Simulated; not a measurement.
# Ge6Ta3, r2SCAN: a self-consistent calculation at fixed positions

Program: an electronic-structure code (development build), plane waves with its own PAW datasets. The cell is a slab in vacuum. It was generated, and needn't be a real material.

## Input

Lengths are in Å, energies in eV and positions fractional. Keys for the starting density, mixing and convergence are left out.

```yaml
crystal:
  lattice:
    - [6.891439, 0.0, 0.0]
    - [-0.035272, 4.992482, 0.0]
    - [0.0, 0.0, 20.85052528]
  atoms:
    - { symbol: Ge, position: [0.461811, 0.387831, 0.51638373] }
    - { symbol: Ge, position: [0.883951, 0.166853, 0.54257399] }
    - { symbol: Ge, position: [0.211969, 0.004025, 0.49878567] }
    - { symbol: Ge, position: [0.510744, 0.941471, 0.43310319] }
    - { symbol: Ge, position: [0.850169, 0.247231, 0.40766359] }
    - { symbol: Ge, position: [0.202275, 0.397802, 0.46163626] }
    - { symbol: Ta, position: [0.538497, 0.97241, 0.59233641] }
    - { symbol: Ta, position: [0.824527, 0.711614, 0.45988519] }
    - { symbol: Ta, position: [0.175505, 0.448453, 0.58623531] }
kpoints:
  mp_grid: { grid: [3, 4, 1], shift: [0.5, 0.0, 0.0] }
magnetization:
  spin_polarized: false
scf:
  occupations: { method: fermi_dirac }
  lower_state_search: "off"
hamiltonian:
  pseudopotentials: { kind: paw }
  xc: r2scan
efield:
  axis: 3
  dipole_correction: true
basis:
  ecutwfc: 500
```

## Result

- Free energy: -55636.1615 eV per cell, -6181.7957 eV per atom (its zero depends on the PAW datasets)
- Energy extrapolated to zero smearing: -55636.0069 eV per cell
- Valence electrons: 123
- k-points at the start of the run: 7
- Spin: not polarised

Electrons near each atom are the smooth valence density's integral over a sphere (radii in Å: Ge 1.40, Ta 1.40). The spheres may overlap, only waves up to 11 Å⁻¹ are summed, and the values aren't ionic charges.

| Atom | Electrons |
|---|---|
| Ge 1 | 13.43 |
| Ge 2 | 13.01 |
| Ge 3 | 13.40 |
| Ge 4 | 12.87 |
| Ge 5 | 12.82 |
| Ge 6 | 13.60 |
| Ta 7 | 10.78 |
| Ta 8 | 10.98 |
| Ta 9 | 11.03 |

Long-wave Fourier components of the smooth valence density, as its integral over the cell times exp(-iG·r), in electrons:

| h k l | d, Å | Re | Im |
|---|---|---|---|
| 0 0 1 | 20.851 | -113 | -1.21 |
| 0 0 2 | 10.425 | 85.7 | 3.25 |
| 0 0 3 | 6.950 | -51.3 | -5.95 |
| 1 0 0 | 6.891 | -2.12 | -5.39 |
| 1 0 1 | 6.543 | 8.90 | 3.19 |
| 1 0 -1 | 6.543 | -5.47 | 9.50 |
| 1 0 2 | 5.749 | -11.8 | -4.45 |
| 1 0 -2 | 5.749 | 10.4 | -13.3 |
| 0 0 4 | 5.213 | 19.5 | 8.26 |
| 0 1 0 | 4.992 | 8.55 | -25.3 |
| 1 0 3 | 4.894 | 9.63 | 9.06 |
| 1 0 -3 | 4.894 | -10.3 | 15.2 |
| 0 1 1 | 4.855 | -7.23 | 22.3 |
| 0 1 -1 | 4.855 | -7.68 | 23.8 |

This state isn't known to be the ground state.
